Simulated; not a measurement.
# Zr2Cr4, LDA with spin-orbit coupling: a self-consistent calculation at fixed positions

Program: an electronic-structure code (development build), plane waves with its own PAW datasets. The cell is a known structure type with other elements put in, at an estimated volume. It was generated, and needn't be a real material.

## Input

Lengths are in Å, energies in eV and positions fractional. Keys for the starting density, mixing and convergence are left out.

```yaml
crystal:
  lattice:
    - [0.0, 3.657579, 3.657579]
    - [3.657579, 0.0, 3.657579]
    - [3.657579, 3.657579, 0.0]
  atoms:
    - { symbol: Zr, position: [0.0, 0.0, 0.0] }
    - { symbol: Zr, position: [0.25, 0.25, 0.25] }
    - { symbol: Cr, position: [0.625, 0.625, 0.625], spin: 3, spin_axis: [-0.71092, -0.25618, 0.65495] }
    - { symbol: Cr, position: [0.125, 0.625, 0.625], spin: 3, spin_axis: [-0.71092, -0.25618, 0.65495] }
    - { symbol: Cr, position: [0.625, 0.625, 0.125], spin: 3, spin_axis: [-0.71092, -0.25618, 0.65495] }
    - { symbol: Cr, position: [0.625, 0.125, 0.625], spin: 3, spin_axis: [-0.71092, -0.25618, 0.65495] }
kpoints:
  mp_grid: { grid: [4, 4, 4], shift: [0.0, 0.0, 0.0] }
magnetization:
  noncollinear: true
  spin_orbit: true
scf:
  occupations: { method: cold, width: 0.1553 }
hamiltonian:
  pseudopotentials: { kind: paw_fr }
  xc: lda
basis:
  ecutwfc: 420
```

## Result

- Free energy: -21448.5206 eV per cell, -3574.7534 eV per atom (its zero depends on the PAW datasets)
- Energy extrapolated to zero smearing: -21448.5307 eV per cell
- Valence electrons: 80
- k-points at the start of the run: 36
- Spin: spinor wavefunctions, with every site's spin moment under 0.01 μB

Electrons near each atom are the smooth valence density's integral over a sphere (radii in Å: Zr 1.40, Cr 1.40). The spheres may overlap, only waves up to 11 Å⁻¹ are summed, and the values aren't ionic charges.

| Atom | Electrons |
|---|---|
| Zr 1 | 10.05 |
| Zr 2 | 10.05 |
| Cr 3 | 13.55 |
| Cr 4 | 13.55 |
| Cr 5 | 13.55 |
| Cr 6 | 13.55 |

Long-wave Fourier components of the smooth valence density, as its integral over the cell times exp(-iG·r), in electrons:

| h k l | d, Å | Re | Im |
|---|---|---|---|
| 0 0 1 | 4.223 | -7.79 | 7.79 |
| 0 1 0 | 4.223 | -7.79 | 7.79 |
| 1 0 0 | 4.223 | -7.79 | 7.79 |
| 1 1 1 | 4.223 | -7.79 | -7.79 |
| 0 1 -1 | 2.586 | 9.69 | 0.00 |
| 1 0 -1 | 2.586 | 9.69 | 0.00 |
| 1 1 2 | 2.586 | 9.69 | 0.00 |
| 1 2 1 | 2.586 | 9.69 | 0.00 |
| 1 -1 0 | 2.586 | 9.69 | 0.00 |
| 2 1 1 | 2.586 | 9.69 | 0.00 |
| 0 1 2 | 2.206 | 14.0 | 14.0 |
| 0 2 1 | 2.206 | 14.0 | 14.0 |
| 1 0 2 | 2.206 | 14.0 | 14.0 |
| 1 1 -1 | 2.206 | 14.0 | -14.0 |

This state isn't known to be the ground state.
